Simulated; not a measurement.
# Ga4Cl4Te4, a composed functional: a self-consistent calculation at fixed positions

Program: an electronic-structure code (development build), plane waves with its own PAW datasets. The cell is disordered. It was generated, and needn't be a real material.

## Input

Lengths are in Å, energies in eV and positions fractional. Keys for the starting density, mixing and convergence are left out.

```yaml
crystal:
  lattice:
    - [6.336208, 0.337514, 0.023442]
    - [0.61507, 7.177478, -0.058334]
    - [-2.015746, 0.469362, 7.96852]
  atoms:
    - { symbol: Ga, position: [0.762076, 0.410232, 0.067913] }
    - { symbol: Ga, position: [0.259944, 0.730654, 0.719101] }
    - { symbol: Ga, position: [0.632402, 0.018118, 0.031016] }
    - { symbol: Ga, position: [0.778506, 0.173419, 0.746354] }
    - { symbol: Cl, position: [0.076137, 0.993178, 0.288911] }
    - { symbol: Cl, position: [0.620548, 0.024431, 0.397896] }
    - { symbol: Cl, position: [0.176347, 0.196271, 0.0191] }
    - { symbol: Cl, position: [0.179327, 0.295996, 0.680783] }
    - { symbol: Te, position: [0.774391, 0.724419, 0.764568] }
    - { symbol: Te, position: [0.659393, 0.45027, 0.437383] }
    - { symbol: Te, position: [0.114057, 0.557499, 0.365076] }
    - { symbol: Te, position: [0.36908, 0.724438, 0.11588] }
kpoints:
  mp_grid: { grid: [3, 3, 3], shift: [0.0, 0.5, 0.5] }
magnetization:
  spin_polarized: false
scf:
  occupations: { method: fermi_dirac, width: 0.1271 }
  lower_state_search: "off"
hamiltonian:
  pseudopotentials: { kind: paw }
  xc: { exchange: r2scan, correlation: pbe }
basis:
  ecutwfc: 500
```

## Result

- Free energy: -47469.7210 eV per cell, -3955.8101 eV per atom (its zero depends on the PAW datasets)
- Energy extrapolated to zero smearing: -47469.5420 eV per cell
- Valence electrons: 144
- k-points at the start of the run: 14
- Spin: not polarised

Electrons near each atom are the smooth valence density's integral over a sphere (radii in Å: Ga 1.40, Cl 1.28, Te 1.40). The spheres may overlap, only waves up to 11 Å⁻¹ are summed, and the values aren't ionic charges.

| Atom | Electrons |
|---|---|
| Ga 1 | 11.49 |
| Ga 2 | 11.46 |
| Ga 3 | 11.48 |
| Ga 4 | 11.49 |
| Cl 5 | 6.10 |
| Cl 6 | 6.13 |
| Cl 7 | 6.15 |
| Cl 8 | 6.12 |
| Te 9 | 13.92 |
| Te 10 | 13.80 |
| Te 11 | 13.80 |
| Te 12 | 13.87 |

Long-wave Fourier components of the smooth valence density, as its integral over the cell times exp(-iG·r), in electrons:

| h k l | d, Å | Re | Im |
|---|---|---|---|
| 0 0 1 | 7.981 | 6.33 | -0.10 |
| 0 1 0 | 7.120 | -12.8 | 9.74 |
| 1 0 0 | 6.094 | -3.66 | 16.5 |
| 1 0 -1 | 5.540 | 2.22 | -0.92 |
| 0 1 1 | 5.489 | 14.8 | 8.70 |
| 0 1 -1 | 5.153 | 18.7 | -7.64 |
| 1 1 0 | 5.014 | 14.0 | -3.67 |
| 1 1 -1 | 4.581 | 2.56 | -5.97 |
| 1 0 1 | 4.357 | -19.4 | 9.38 |
| 1 -1 0 | 4.322 | -27.8 | 9.63 |
| 1 -1 -1 | 4.190 | 0.06 | 0.70 |
| 0 0 2 | 3.990 | -8.00 | -3.60 |
| 1 1 1 | 3.975 | -6.75 | -15.1 |
| 1 0 -2 | 3.789 | -9.82 | -0.85 |

This state isn't known to be the ground state.
